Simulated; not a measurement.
# Ru2Si2Ho, PBEsol: a self-consistent calculation at fixed positions

Program: an electronic-structure code (development build), plane waves with its own PAW datasets. The cell matches entry 1538184 of the Crystallography Open Database, at 0.994 times its volume per atom.

## Input

Lengths are in Å, energies in eV and positions fractional. Keys for the starting density, mixing and convergence are left out.

```yaml
crystal:
  lattice:
    - [0.0, 4.139846, 0.0]
    - [4.139846, 0.0, 0.0]
    - [2.069923, 2.069923, -4.748319]
  atoms:
    - { symbol: Ru, position: [0.75, 0.25, 0.5] }
    - { symbol: Ru, position: [0.25, 0.75, 0.5] }
    - { symbol: Si, position: [0.369, 0.369, 0.262] }
    - { symbol: Si, position: [0.631, 0.631, 0.738] }
    - { symbol: Ho, position: [0.0, 0.0, 0.0] }
kpoints:
  mp_grid: { grid: [5, 5, 4], shift: [0.5, 0.5, 0.5] }
magnetization:
  spin_polarized: false
scf:
  occupations: { method: fermi_dirac }
  lower_state_search: "off"
hamiltonian:
  pseudopotentials: { kind: paw }
  xc: pbesol
basis:
  ecutwfc: 420
```

## Result

- Free energy: -24086.0585 eV per cell, -4817.2117 eV per atom (its zero depends on the PAW datasets)
- Energy extrapolated to zero smearing: -24085.6795 eV per cell
- Valence electrons: 61
- k-points at the start of the run: 30
- Spin: not polarised

Electrons near each atom are the smooth valence density's integral over a sphere (radii in Å: Ru 1.40, Si 1.40, Ho 1.40). The spheres may overlap, only waves up to 11 Å⁻¹ are summed, and the values aren't ionic charges.

| Atom | Electrons |
|---|---|
| Ru 1 | 15.54 |
| Ru 2 | 15.54 |
| Si 3 | 4.05 |
| Si 4 | 4.05 |
| Ho 5 | 18.94 |

Long-wave Fourier components of the smooth valence density, as its integral over the cell times exp(-iG·r), in electrons:

| h k l | d, Å | Re | Im |
|---|---|---|---|
| 0 0 1 | 4.748 | -9.21 | 0.00 |
| 0 1 0 | 3.795 | 13.1 | 0.00 |
| 0 1 1 | 3.795 | 13.1 | 0.00 |
| 1 0 0 | 3.795 | 13.1 | 0.00 |
| 1 0 1 | 3.795 | 13.1 | 0.00 |
| 1 1 1 | 2.927 | -3.56 | 0.00 |
| 1 -1 0 | 2.927 | -3.56 | 0.00 |
| 0 1 2 | 2.515 | 12.8 | 0.00 |
| 0 1 -1 | 2.515 | 12.8 | 0.00 |
| 1 0 2 | 2.515 | 12.8 | 0.00 |
| 1 0 -1 | 2.515 | 12.8 | 0.00 |
| 1 1 0 | 2.492 | 27.4 | 0.00 |
| 1 1 2 | 2.492 | 27.4 | 0.00 |
| 1 -1 1 | 2.492 | 27.4 | 0.00 |

This state isn't known to be the ground state.
